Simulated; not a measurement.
# Al3O8H4, BLYP: a self-consistent calculation at fixed positions

Program: an electronic-structure code (development build), plane waves with its own PAW datasets. The cell is a crystal's, with a point defect. It was generated, and needn't be a real material.

## Input

Lengths are in Å, energies in eV and positions fractional. Keys for the starting density, mixing and convergence are left out.

```yaml
crystal:
  lattice:
    - [4.295542, -0.010211, -0.011535]
    - [-0.022055, 9.205985, 0.016997]
    - [-0.007517, 0.005128, 2.808067]
  atoms:
    - { symbol: Al, position: [0.044113, 0.857314, 0.267228] }
    - { symbol: Al, position: [0.955903, 0.136395, 0.757142] }
    - { symbol: Al, position: [0.461643, 0.357929, 0.236543] }
    - { symbol: O, position: [0.709456, 0.197636, 0.268335] }
    - { symbol: O, position: [0.288012, 0.799604, 0.738094] }
    - { symbol: O, position: [0.19755, 0.298421, 0.746115] }
    - { symbol: O, position: [0.790494, 0.704503, 0.244588] }
    - { symbol: O, position: [0.210514, 0.056008, 0.235215] }
    - { symbol: O, position: [0.794072, 0.944887, 0.756558] }
    - { symbol: O, position: [0.701256, 0.446726, 0.747005] }
    - { symbol: O, position: [0.301051, 0.55132, 0.256209] }
    - { symbol: H, position: [0.351741, 0.117237, 0.237121] }
    - { symbol: H, position: [0.646113, 0.885457, 0.760485] }
    - { symbol: H, position: [0.841523, 0.385351, 0.747632] }
    - { symbol: H, position: [0.150365, 0.624228, 0.256864] }
kpoints:
  mp_grid: { grid: [4, 2, 6], shift: [0.5, 0.5, 0.5] }
magnetization:
  spin_polarized: false
scf:
  occupations: { method: methfessel_paxton, width: 0.0484 }
  lower_state_search: "off"
hamiltonian:
  pseudopotentials: { kind: paw }
  xc: blyp
total_charge: 1
basis:
  ecutwfc: 420
```

## Result

- Free energy: -6244.7053 eV per cell, -416.3137 eV per atom (its zero depends on the PAW datasets)
- Energy extrapolated to zero smearing: -6244.7057 eV per cell
- Valence electrons: 60
- k-points at the start of the run: 24
- Spin: not polarised

Electrons near each atom are the smooth valence density's integral over a sphere (radii in Å: Al 1.40, O 0.95, H 0.66). The spheres may overlap, only waves up to 11 Å⁻¹ are summed, and the values aren't ionic charges.

| Atom | Electrons |
|---|---|
| Al 1 | 4.24 |
| Al 2 | 4.21 |
| Al 3 | 3.94 |
| O 4 | 5.85 |
| O 5 | 5.60 |
| O 6 | 5.81 |
| O 7 | 5.33 |
| O 8 | 6.14 |
| O 9 | 6.13 |
| O 10 | 5.98 |
| O 11 | 5.60 |
| H 12 | 1.53 |
| H 13 | 1.47 |
| H 14 | 1.54 |
| H 15 | 1.14 |

Long-wave Fourier components of the smooth valence density, as its integral over the cell times exp(-iG·r), in electrons:

| h k l | d, Å | Re | Im |
|---|---|---|---|
| 0 1 0 | 9.206 | 1.80 | -1.89 |
| 0 2 0 | 4.603 | -1.28 | 1.40 |
| 1 0 0 | 4.295 | 1.04 | -0.11 |
| 1 -1 0 | 3.900 | 4.41 | -0.41 |
| 1 1 0 | 3.885 | 4.64 | 0.65 |
| 1 -2 0 | 3.148 | 1.29 | 0.33 |
| 1 2 0 | 3.133 | -3.03 | 0.10 |
| 0 3 0 | 3.069 | -1.31 | -0.76 |
| 0 0 1 | 2.808 | -0.39 | -0.07 |
| 0 1 1 | 2.689 | 0.55 | 0.03 |
| 0 1 -1 | 2.683 | 0.51 | 0.40 |
| 1 -3 0 | 2.503 | 5.88 | -0.62 |
| 1 3 0 | 2.491 | 5.37 | -0.04 |
| 0 2 1 | 2.401 | -18.7 | 0.00 |

This state isn't known to be the ground state.
